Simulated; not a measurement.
# CuEuO2, PBE0: a self-consistent calculation at fixed positions

Program: an electronic-structure code (development build), plane waves with its own PAW datasets. The cell matches entry 9008173 of the Crystallography Open Database, at 1.045 times its volume per atom.

## Input

Lengths are in Å, energies in eV and positions fractional. Keys for the starting density, mixing and convergence are left out.

```yaml
crystal:
  lattice:
    - [1.841786, 3.190065, 0.0]
    - [-1.841786, 3.190065, 0.0]
    - [0.0, -2.12671, 5.773975]
  atoms:
    - { symbol: Cu, position: [0.0, 0.0, 0.0] }
    - { symbol: Eu, position: [0.5, 0.5, 0.5] }
    - { symbol: O, position: [0.108, 0.108, 0.324] }
    - { symbol: O, position: [0.892, 0.892, 0.676] }
kpoints:
  mp_grid: { grid: [4, 4, 2], shift: [0, 0, 0] }
magnetization:
  spin_polarized: false
scf:
  occupations: { method: fermi_dirac }
hamiltonian:
  pseudopotentials: { kind: paw }
  xc: pbe0
basis:
  ecutwfc: 420
```

## Result

The hybrid ran on the mesh above. Its free energy and density were then corrected to a 6×6×3 mesh, by adding the change that a PBE run showed between the two meshes.

- Free energy: -16522.5644 eV per cell, -4130.6411 eV per atom (its zero depends on the PAW datasets)
- Valence electrons: 48
- Spin: not polarised

Electrons near each atom are the smooth valence density's integral over a sphere (radii in Å: Cu 1.40, Eu 1.40, O 0.95). The spheres may overlap, only waves up to 11 Å⁻¹ are summed, and the values aren't ionic charges.

| Atom | Electrons |
|---|---|
| Cu 1 | 18.83 |
| Eu 2 | 14.63 |
| O 3 | 5.73 |
| O 4 | 5.73 |

Long-wave Fourier components of the smooth valence density, as its integral over the cell times exp(-iG·r), in electrons:

| h k l | d, Å | Re | Im |
|---|---|---|---|
| 0 0 1 | 5.774 | -1.60 | 0.00 |
| 0 1 0 | 3.137 | 12.3 | 0.00 |
| 1 0 0 | 3.137 | 12.3 | 0.00 |
| 1 1 -1 | 3.137 | 12.3 | 0.00 |
| 0 1 -1 | 2.994 | 26.0 | 0.00 |
| 1 0 -1 | 2.994 | 26.0 | 0.00 |
| 1 1 0 | 2.994 | 26.0 | 0.00 |
| 0 0 2 | 2.887 | 18.4 | 0.00 |
| 0 1 1 | 2.568 | 14.3 | 0.00 |
| 1 1 -2 | 2.568 | 14.3 | 0.00 |
| 1 0 1 | 2.568 | 14.3 | 0.00 |
| 0 1 -2 | 2.347 | -1.76 | 0.00 |
| 1 0 -2 | 2.347 | -1.76 | 0.00 |
| 1 1 1 | 2.347 | -1.76 | 0.00 |

This state isn't known to be the ground state.
